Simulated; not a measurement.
# O2V2Cs2, r2SCAN +U: a self-consistent calculation at fixed positions

Program: an electronic-structure code (development build), plane waves with its own PAW datasets. The cell is a known structure type with other elements put in, at an estimated volume. It was generated, and needn't be a real material.

## Input

Lengths are in Å, energies in eV and positions fractional. Keys for the starting density, mixing and convergence are left out.

```yaml
crystal:
  lattice:
    - [5.91197846, 0.0, 0.0]
    - [2.95598973, -5.13026305, 0.0]
    - [0.0, 0.0, -5.09719046]
  atoms:
    - { symbol: O, position: [0.8739, 0.2522, 0.75] }
    - { symbol: O, position: [0.1261, 0.7478, 0.25] }
    - { symbol: V, position: [0.0, 0.0, 0.0] }
    - { symbol: V, position: [0.0, 0.0, 0.5] }
    - { symbol: Cs, position: [0.3285, 0.343, 0.75] }
    - { symbol: Cs, position: [0.6715, 0.657, 0.25] }
kpoints:
  mp_grid: { grid: [4, 4, 4], shift: [0.0, 0.0, 0.5] }
magnetization:
  spin_polarized: false
scf:
  occupations: { method: methfessel_paxton, width: 0.0203 }
  lower_state_search: "off"
hamiltonian:
  pseudopotentials: { kind: paw }
  xc: r2scan
  hubbard:
    projectors: atomic
    sites: [{ species: V, l: d, u: 2.14, j: 0.69 }]
basis:
  ecutwfc: 500
```

## Result

- Free energy: -18340.2086 eV per cell, -3056.7014 eV per atom (its zero depends on the PAW datasets)
- Energy extrapolated to zero smearing: -18340.2086 eV per cell
- Valence electrons: 56
- k-points at the start of the run: 14
- Spin: not polarised

Electrons near each atom are the smooth valence density's integral over a sphere (radii in Å: O 0.95, V 1.40, Cs 1.40). The spheres may overlap, only waves up to 11 Å⁻¹ are summed, and the values aren't ionic charges.

| Atom | Electrons |
|---|---|
| O 1 | 5.79 |
| O 2 | 5.79 |
| V 3 | 12.91 |
| V 4 | 12.91 |
| Cs 5 | 6.71 |
| Cs 6 | 6.71 |

Eigenvalues of the Hubbard occupation matrices (for one spin):

- V 3 3d: 0.08 0.28 0.38 0.61 0.88
- V 4 3d: 0.08 0.28 0.38 0.61 0.88

Long-wave Fourier components of the smooth valence density, as its integral over the cell times exp(-iG·r), in electrons:

| h k l | d, Å | Re | Im |
|---|---|---|---|
| 0 1 0 | 5.130 | 15.1 | 0.00 |
| 1 1 0 | 5.122 | 24.0 | 0.00 |
| 1 0 0 | 5.122 | 24.0 | 0.00 |
| 0 1 1 | 3.616 | 16.6 | 0.00 |
| 0 1 -1 | 3.616 | -16.6 | 0.00 |
| 1 0 1 | 3.613 | 0.17 | 0.00 |
| 1 0 -1 | 3.613 | -0.17 | 0.00 |
| 1 1 1 | 3.613 | -0.17 | 0.00 |
| 1 1 -1 | 3.613 | 0.17 | 0.00 |
| 1 2 0 | 2.961 | 15.8 | 0.00 |
| 1 -1 0 | 2.961 | 15.8 | 0.00 |
| 2 1 0 | 2.956 | 30.9 | 0.00 |
| 0 2 0 | 2.565 | 5.08 | 0.00 |
| 2 2 0 | 2.561 | 12.3 | 0.00 |

A later search on this cell and these settings reached a state 3.0 meV per atom lower, so the state above isn't the ground state.
